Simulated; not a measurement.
# Dy2Rh4, r2SCAN: a self-consistent calculation at fixed positions

Program: an electronic-structure code (development build), plane waves with its own PAW datasets. The cell is strained, with displaced atoms. It was generated, and needn't be a real material.

## Input

Lengths are in Å, energies in eV and positions fractional. Keys for the starting density, mixing and convergence are left out.

```yaml
crystal:
  lattice:
    - [-0.01689, 3.782975, 3.804022]
    - [3.726871, 0.020763, 3.76637]
    - [3.759781, 3.778233, -0.012147]
  atoms:
    - { symbol: Dy, position: [0.950597, 0.063222, 0.015009] }
    - { symbol: Dy, position: [0.296978, 0.316371, 0.106925] }
    - { symbol: Rh, position: [0.616661, 0.632704, 0.588491] }
    - { symbol: Rh, position: [0.11354, 0.575409, 0.639609] }
    - { symbol: Rh, position: [0.538237, 0.60243, 0.142432] }
    - { symbol: Rh, position: [0.676118, 0.058677, 0.641732] }
kpoints:
  mp_grid: { grid: [4, 4, 4], shift: [0.0, 0.0, 0.5] }
magnetization:
  spin_polarized: false
scf:
  occupations: { method: fermi_dirac, width: 0.0161 }
  lower_state_search: standard
hamiltonian:
  pseudopotentials: { kind: paw }
  xc: r2scan
basis:
  ecutwfc: 500
```

## Result

- Free energy: -46889.8586 eV per cell, -7814.9764 eV per atom (its zero depends on the PAW datasets)
- Energy extrapolated to zero smearing: -46889.8465 eV per cell
- Valence electrons: 108
- k-points at the start of the run: 32
- Spin: not polarised

Electrons near each atom are the smooth valence density's integral over a sphere (radii in Å: Dy 1.40, Rh 1.40). The spheres may overlap, only waves up to 11 Å⁻¹ are summed, and the values aren't ionic charges.

| Atom | Electrons |
|---|---|
| Dy 1 | 18.04 |
| Dy 2 | 18.20 |
| Rh 3 | 16.40 |
| Rh 4 | 16.55 |
| Rh 5 | 16.51 |
| Rh 6 | 16.42 |

Long-wave Fourier components of the smooth valence density, as its integral over the cell times exp(-iG·r), in electrons:

| h k l | d, Å | Re | Im |
|---|---|---|---|
| 1 0 0 | 4.377 | -8.79 | 5.38 |
| 0 0 1 | 4.370 | 7.56 | 6.44 |
| 1 1 1 | 4.351 | 0.69 | -10.6 |
| 0 1 0 | 4.319 | -11.3 | -0.92 |
| 1 1 0 | 3.791 | 5.65 | 10.2 |
| 1 0 1 | 3.770 | -4.55 | -4.68 |
| 0 1 1 | 3.752 | 0.64 | -13.7 |
| 1 0 -1 | 2.684 | 16.5 | -17.5 |
| 2 1 1 | 2.682 | 17.8 | -0.40 |
| 1 1 2 | 2.665 | 18.1 | -0.90 |
| 0 1 -1 | 2.664 | 14.2 | -20.6 |
| 1 -1 0 | 2.654 | 22.0 | 22.3 |
| 1 2 1 | 2.649 | 17.5 | -2.77 |
| 2 1 0 | 2.294 | 15.9 | 24.3 |

This state isn't known to be the ground state.
